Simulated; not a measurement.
# Mn2Cr4S7Pt, PBE +U: a self-consistent calculation at fixed positions

Program: an electronic-structure code (development build), plane waves with its own PAW datasets. The cell is a crystal's, with a point defect. It was generated, and needn't be a real material.

## Input

Lengths are in Å, energies in eV and positions fractional. Keys for the starting density, mixing and convergence are left out.

```yaml
crystal:
  lattice:
    - [0.022258, 5.034975, 5.034825]
    - [5.15863, -0.050811, 5.107894]
    - [5.083684, 5.033098, 0.024135]
  symmetry: { detect: false, time_reversal: true }
  atoms:
    - { symbol: Mn, position: [0.967061, 0.016447, 0.028215], spin: -4.5 }
    - { symbol: Mn, position: [0.213543, 0.262173, 0.268483], spin: -4.5 }
    - { symbol: Cr, position: [0.625949, 0.607493, 0.669693], spin: -3.0 }
    - { symbol: Cr, position: [0.133353, 0.611944, 0.639742], spin: 3.0 }
    - { symbol: Cr, position: [0.633266, 0.620813, 0.130584], spin: 3.0 }
    - { symbol: Cr, position: [0.607971, 0.123511, 0.614915], spin: -3.0 }
    - { symbol: S, position: [0.396023, 0.378798, 0.425045] }
    - { symbol: S, position: [0.419554, 0.822724, 0.858544] }
    - { symbol: S, position: [0.397039, 0.410418, 0.833169] }
    - { symbol: Pt, position: [0.866745, 0.428937, 0.855878] }
    - { symbol: S, position: [0.833526, 0.377376, 0.396138] }
    - { symbol: S, position: [0.881677, 0.845625, 0.872417] }
    - { symbol: S, position: [0.387473, 0.84313, 0.375279] }
    - { symbol: S, position: [0.884967, 0.857458, 0.398216] }
kpoints:
  mp_grid: { grid: [3, 3, 3], shift: [0.0, 0.0, 0.5] }
magnetization:
  spin_polarized: true
scf:
  occupations: { method: fermi_dirac, width: 0.0511 }
  lower_state_search: standard
hamiltonian:
  pseudopotentials: { kind: paw }
  xc: pbe
  hubbard:
    projectors: all-electron-ortho-atomic
    sites: [{ species: Cr, l: d, u_eff: 3.63 }]
total_charge: 1
basis:
  ecutwfc: 420
```

## Result

- Free energy: -40150.3542 eV per cell, -2867.8824 eV per atom (its zero depends on the PAW datasets)
- Energy extrapolated to zero smearing: -40150.3303 eV per cell
- Valence electrons: 145
- k-points at the start of the run: 14
- Spin: collinear
- Total spin moment of the cell: about -21.0 μB

Electrons near each atom are the smooth valence density's integral over a sphere (radii in Å: Mn 1.40, Cr 1.40, S 1.32, Pt 1.40). The spheres may overlap, only waves up to 11 Å⁻¹ are summed, and the values aren't ionic charges. The spin moments are the program's own, from other spheres that don't overlap.

| Atom | Electrons | Spin moment, μB |
|---|---|---|
| Mn 1 | 14.20 | -3.65 |
| Mn 2 | 13.99 | -3.84 |
| Cr 3 | 14.03 | -2.54 |
| Cr 4 | 13.66 | -2.88 |
| Cr 5 | 13.46 | -3.02 |
| Cr 6 | 13.38 | -2.83 |
| S 7 | 5.60 | 0.13 |
| S 8 | 5.51 | 0.14 |
| S 9 | 5.46 | 0.17 |
| Pt 10 | 17.35 | 0.02 |
| S 11 | 5.47 | 0.13 |
| S 12 | 5.36 | 0.15 |
| S 13 | 5.31 | 0.19 |
| S 14 | 5.43 | 0.14 |

Long-wave Fourier components of the smooth valence density, as its integral over the cell times exp(-iG·r), in electrons:

| h k l | d, Å | Re | Im |
|---|---|---|---|
| 0 1 0 | 5.938 | -21.6 | 1.12 |
| 1 1 1 | 5.859 | 0.30 | -18.4 |
| 1 0 0 | 5.825 | 2.22 | 17.2 |
| 0 0 1 | 5.823 | -0.12 | 16.1 |
| 0 1 1 | 5.109 | -6.15 | -11.8 |
| 1 0 1 | 5.059 | 0.76 | 9.45 |
| 1 1 0 | 5.058 | -1.61 | -10.7 |
| 1 2 1 | 3.629 | 15.2 | 2.58 |
| 1 -1 0 | 3.613 | 14.0 | 0.97 |
| 0 1 -1 | 3.594 | 14.0 | 15.4 |
| 1 1 2 | 3.577 | 32.9 | 5.47 |
| 1 0 -1 | 3.561 | 30.3 | 11.5 |
| 2 1 1 | 3.560 | 31.4 | 7.45 |
| 0 2 1 | 3.103 | 23.5 | 26.8 |

This state isn't known to be the ground state.
